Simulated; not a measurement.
# Al4O8H4, a composed functional: a self-consistent calculation at fixed positions

Program: an electronic-structure code (development build), plane waves with its own PAW datasets. The cell is a known structure type with other elements put in, at an estimated volume, with no exact symmetry. It was generated, and needn't be a real material.

## Input

Lengths are in Å, energies in eV and positions fractional. Keys for the starting density, mixing and convergence are left out.

```yaml
crystal:
  lattice:
    - [4.31546708, -0.11950672, 0.13249189]
    - [-0.25595644, 9.16188542, -0.04886058]
    - [0.08566071, -0.01474965, 2.81647358]
  atoms:
    - { symbol: Al, position: [0.046721, 0.854036, 0.734951] }
    - { symbol: Al, position: [0.952263, 0.141117, 0.244173] }
    - { symbol: Al, position: [0.552263, 0.644368, 0.247817] }
    - { symbol: Al, position: [0.458236, 0.355949, 0.748565] }
    - { symbol: O, position: [0.710286, 0.200897, 0.746892] }
    - { symbol: O, position: [0.285237, 0.801599, 0.238569] }
    - { symbol: O, position: [0.213253, 0.297571, 0.248372] }
    - { symbol: O, position: [0.78445, 0.699014, 0.770637] }
    - { symbol: O, position: [0.195455, 0.052722, 0.753519] }
    - { symbol: O, position: [0.799067, 0.943471, 0.256403] }
    - { symbol: O, position: [0.695642, 0.444353, 0.250302] }
    - { symbol: O, position: [0.304993, 0.554516, 0.753876] }
    - { symbol: H, position: [0.416402, 0.087922, 0.754491] }
    - { symbol: H, position: [0.595559, 0.911954, 0.254514] }
    - { symbol: H, position: [0.914168, 0.40962, 0.247923] }
    - { symbol: H, position: [0.08861, 0.587938, 0.743193] }
kpoints:
  mp_grid: { grid: [4, 2, 6], shift: [0.0, 0.5, 0.5] }
magnetization:
  spin_polarized: false
scf:
  occupations: { method: fermi_dirac }
  lower_state_search: "off"
hamiltonian:
  pseudopotentials: { kind: paw }
  xc: { exchange: r2scan, correlation: pbesol }
basis:
  ecutwfc: 500
```

## Result

- Free energy: -6812.9538 eV per cell, -425.8096 eV per atom (its zero depends on the PAW datasets)
- Energy extrapolated to zero smearing: -6812.9538 eV per cell
- Valence electrons: 64
- k-points at the start of the run: 24
- Spin: not polarised

Electrons near each atom are the smooth valence density's integral over a sphere (radii in Å: Al 1.40, O 0.95, H 0.66). The spheres may overlap, only waves up to 11 Å⁻¹ are summed, and the values aren't ionic charges.

| Atom | Electrons |
|---|---|
| Al 1 | 4.39 |
| Al 2 | 4.29 |
| Al 3 | 4.36 |
| Al 4 | 4.32 |
| O 5 | 5.97 |
| O 6 | 5.98 |
| O 7 | 6.01 |
| O 8 | 6.05 |
| O 9 | 6.08 |
| O 10 | 6.15 |
| O 11 | 6.07 |
| O 12 | 6.06 |
| H 13 | 1.02 |
| H 14 | 1.25 |
| H 15 | 0.95 |
| H 16 | 0.98 |

Long-wave Fourier components of the smooth valence density, as its integral over the cell times exp(-iG·r), in electrons:

| h k l | d, Å | Re | Im |
|---|---|---|---|
| 0 1 0 | 9.151 | 0.14 | 0.06 |
| 0 2 0 | 4.575 | -1.13 | 0.21 |
| 1 0 0 | 4.304 | -0.29 | 0.13 |
| 1 -1 0 | 3.981 | 5.57 | -0.25 |
| 1 1 0 | 3.815 | 5.27 | -0.08 |
| 1 -2 0 | 3.225 | 0.75 | -0.09 |
| 1 2 0 | 3.052 | -0.90 | -0.06 |
| 0 3 0 | 3.050 | 0.01 | 0.51 |
| 0 0 1 | 2.812 | 0.85 | -0.04 |
| 0 1 -1 | 2.694 | -0.23 | 0.90 |
| 0 1 1 | 2.682 | -0.31 | 0.63 |
| 1 -3 0 | 2.556 | 5.10 | 0.28 |
| 1 3 0 | 2.426 | 5.26 | 0.09 |
| 1 0 1 | 2.423 | 0.43 | -0.29 |

This state isn't known to be the ground state.
